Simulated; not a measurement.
# SmPd3, PBE: a self-consistent calculation at fixed positions

Program: an electronic-structure code (development build), plane waves with its own PAW datasets. The cell is a slab in vacuum. It was generated, and needn't be a real material.

## Input

Lengths are in Å, energies in eV and positions fractional. Keys for the starting density, mixing and convergence are left out.

```yaml
crystal:
  lattice:
    - [4.001337, 0.0, 0.0]
    - [5.3e-05, 4.002444, 0.0]
    - [0.0, 0.0, 16.721269]
  atoms:
    - { symbol: Sm, position: [0.996556, 0.051712, 0.060084] }
    - { symbol: Pd, position: [0.998281, 0.483337, 0.181841] }
    - { symbol: Pd, position: [0.472483, 0.059493, 0.181466] }
    - { symbol: Pd, position: [0.526464, 0.484675, 0.058639] }
kpoints:
  mp_grid: { grid: [5, 5, 1], shift: [0.5, 0.5, 0.0] }
magnetization:
  spin_polarized: false
scf:
  occupations: { method: fermi_dirac }
  lower_state_search: "off"
hamiltonian:
  pseudopotentials: { kind: paw }
  xc: pbe
basis:
  ecutwfc: 420
```

## Result

- Free energy: -29158.2450 eV per cell, -7289.5612 eV per atom (its zero depends on the PAW datasets)
- Energy extrapolated to zero smearing: -29157.8382 eV per cell
- Valence electrons: 70
- k-points at the start of the run: 13
- Spin: not polarised

Electrons near each atom are the smooth valence density's integral over a sphere (radii in Å: Sm 1.40, Pd 1.40). The spheres may overlap, only waves up to 11 Å⁻¹ are summed, and the values aren't ionic charges.

| Atom | Electrons |
|---|---|
| Sm 1 | 13.93 |
| Pd 2 | 17.26 |
| Pd 3 | 17.26 |
| Pd 4 | 17.40 |

Long-wave Fourier components of the smooth valence density, as its integral over the cell times exp(-iG·r), in electrons:

| h k l | d, Å | Re | Im |
|---|---|---|---|
| 0 0 1 | 16.721 | 45.8 | -44.4 |
| 0 0 2 | 8.361 | 0.94 | -47.0 |
| 0 0 3 | 5.574 | -17.7 | -17.2 |
| 0 0 4 | 4.180 | -2.34 | 2.68 |
| 0 1 0 | 4.002 | -4.56 | -11.4 |
| 1 0 0 | 4.001 | -2.78 | 0.31 |
| 0 1 1 | 3.893 | -11.4 | -5.15 |
| 0 1 -1 | 3.893 | 3.87 | -9.14 |
| 1 0 1 | 3.892 | -3.87 | 2.16 |
| 1 0 -1 | 3.892 | -1.64 | 0.69 |
| 0 1 2 | 3.610 | -10.1 | 3.52 |
| 0 1 -2 | 3.610 | 5.65 | -2.06 |
| 1 0 2 | 3.609 | -2.50 | 4.82 |
| 1 0 -2 | 3.609 | -2.50 | 1.55 |

This state isn't known to be the ground state.
